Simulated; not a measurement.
# SnF3, PBE: a self-consistent calculation at fixed positions

Program: an electronic-structure code (development build), plane waves with its own PAW datasets. The cell is a crystal's, with a point defect. It was generated, and needn't be a real material.

## Input

Lengths are in Å, energies in eV and positions fractional. Keys for the starting density, mixing and convergence are left out.

```yaml
crystal:
  lattice:
    - [-0.01342, 4.02311, -0.000513]
    - [3.972611, -0.01342, 0.023029]
    - [1.95705, 2.005348, -3.885229]
  atoms:
    - { symbol: Sn, position: [0.029188, 0.043477, 0.998003] }
    - { symbol: F, position: [0.261576, 0.217793, 0.502058] }
    - { symbol: F, position: [0.729033, 0.814715, 0.482211] }
    - { symbol: F, position: [0.547844, 0.980726, 0.976691] }
kpoints:
  mp_grid: { grid: [5, 5, 5], shift: [0.0, 0.0, 0.0] }
magnetization:
  spin_polarized: false
scf:
  occupations: { method: fermi_dirac }
  lower_state_search: "off"
hamiltonian:
  pseudopotentials: { kind: paw }
  xc: pbe
basis:
  ecutwfc: 420
```

## Result

- Free energy: -8448.0002 eV per cell, -2112.0000 eV per atom (its zero depends on the PAW datasets)
- Energy extrapolated to zero smearing: -8447.9724 eV per cell
- Valence electrons: 35
- k-points at the start of the run: 63
- Spin: not polarised

Electrons near each atom are the smooth valence density's integral over a sphere (radii in Å: Sn 1.40, F 0.96). The spheres may overlap, only waves up to 11 Å⁻¹ are summed, and the values aren't ionic charges.

| Atom | Electrons |
|---|---|
| Sn 1 | 12.56 |
| F 2 | 6.69 |
| F 3 | 6.71 |
| F 4 | 6.76 |

Long-wave Fourier components of the smooth valence density, as its integral over the cell times exp(-iG·r), in electrons:

| h k l | d, Å | Re | Im |
|---|---|---|---|
| 0 0 1 | 3.896 | 3.26 | 0.40 |
| 1 0 1 | 3.575 | 5.03 | -0.47 |
| 1 0 0 | 3.575 | 2.05 | 0.05 |
| 0 1 0 | 3.556 | 18.1 | -2.15 |
| 0 1 1 | 3.523 | 11.6 | -0.66 |
| 1 -1 0 | 2.836 | 12.5 | 4.18 |
| 1 1 1 | 2.817 | 12.1 | -3.40 |
| 1 -1 1 | 2.302 | -6.06 | 0.46 |
| 1 1 0 | 2.292 | -7.70 | -1.34 |
| 1 -1 -1 | 2.284 | -6.13 | 2.25 |
| 1 1 2 | 2.274 | -7.85 | -3.38 |
| 0 1 -1 | 2.186 | 6.93 | -1.35 |
| 1 0 2 | 2.182 | -0.51 | -1.17 |
| 1 0 -1 | 2.182 | 2.13 | 0.68 |

This state isn't known to be the ground state.
